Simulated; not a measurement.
# NTm3InGa2Ba2Ge2H2, a composed functional: a self-consistent calculation at fixed positions

Program: an electronic-structure code (development build), plane waves with its own PAW datasets. The cell is a stack of two films. It was generated, and needn't be a real material.

## Input

Lengths are in Å, energies in eV and positions fractional. Keys for the starting density, mixing and convergence are left out.

```yaml
crystal:
  lattice:
    - [4.606742, 0.001313, 0.029497]
    - [-0.001442, -5.012049, -0.065968]
    - [0.081352, 0.165655, 12.617337]
  atoms:
    - { symbol: "N", position: [0.149259, 0.602527, 0.098969] }
    - { symbol: Tm, position: [0.166138, 0.59454, 0.27282] }
    - { symbol: Tm, position: [0.133231, 0.103386, 0.098174] }
    - { symbol: Tm, position: [0.655193, 0.594602, 0.093319] }
    - { symbol: In, position: [0.629053, 0.113324, 0.277888] }
    - { symbol: Ga, position: [0.971146, 0.43435, 0.420996] }
    - { symbol: Ga, position: [0.472768, 0.447207, 0.739988] }
    - { symbol: Ba, position: [0.468963, 0.89849, 0.538221] }
    - { symbol: Ba, position: [0.988455, 0.879399, 0.842574] }
    - { symbol: Ge, position: [0.974578, 0.34279, 0.630746] }
    - { symbol: Ge, position: [0.480658, 0.360094, 0.940553] }
    - { symbol: H, position: [0.990523, 0.781517, 0.429899] }
    - { symbol: H, position: [0.501662, 0.781648, 0.737888] }
kpoints:
  mp_grid: { grid: [4, 4, 2], shift: [0.0, 0.0, 0.5] }
magnetization:
  spin_polarized: false
scf:
  occupations: { method: cold, width: 0.0464 }
  lower_state_search: "off"
hamiltonian:
  pseudopotentials: { kind: paw }
  xc:
    exchange: { pbe: { weight: 1.0, kappa: 1.255, mu: 0.217 } }
    correlation: pbe
basis:
  ecutwfc: 420
```

## Result

- Free energy: -72845.0746 eV per cell, -5603.4673 eV per atom (its zero depends on the PAW datasets)
- Energy extrapolated to zero smearing: -72845.0894 eV per cell
- Valence electrons: 163
- k-points at the start of the run: 16
- Spin: not polarised

Electrons near each atom are the smooth valence density's integral over a sphere (radii in Å: N 1.02, Tm 1.40, In 1.40, Ga 1.40, Ba 1.40, Ge 1.40, H 0.66). The spheres may overlap, only waves up to 11 Å⁻¹ are summed, and the values aren't ionic charges.

| Atom | Electrons |
|---|---|
| N 1 | 4.81 |
| Tm 2 | 21.27 |
| Tm 3 | 20.93 |
| Tm 4 | 21.20 |
| In 5 | 11.49 |
| Ga 6 | 12.30 |
| Ga 7 | 12.06 |
| Ba 8 | 7.37 |
| Ba 9 | 7.37 |
| Ge 10 | 12.82 |
| Ge 11 | 13.04 |
| H 12 | 0.66 |
| H 13 | 0.68 |

Long-wave Fourier components of the smooth valence density, as its integral over the cell times exp(-iG·r), in electrons:

| h k l | d, Å | Re | Im |
|---|---|---|---|
| 0 0 1 | 12.613 | 22.1 | -30.5 |
| 0 0 2 | 6.307 | -7.61 | -24.9 |
| 0 1 0 | 5.011 | -37.5 | -11.6 |
| 0 1 -1 | 4.699 | -10.4 | -0.66 |
| 0 1 1 | 4.615 | 13.6 | 3.57 |
| 1 0 0 | 4.606 | 7.36 | -11.2 |
| 1 0 1 | 4.345 | -24.7 | -17.8 |
| 1 0 -1 | 4.309 | -7.34 | 11.7 |
| 0 0 3 | 4.204 | 8.31 | -15.4 |
| 0 1 -2 | 3.974 | 9.54 | -4.14 |
| 0 1 2 | 3.874 | 5.32 | -8.79 |
| 1 0 2 | 3.743 | 0.17 | 4.38 |
| 1 0 -2 | 3.697 | -0.30 | 14.5 |
| 1 -1 0 | 3.392 | 5.25 | 0.10 |

This state isn't known to be the ground state.
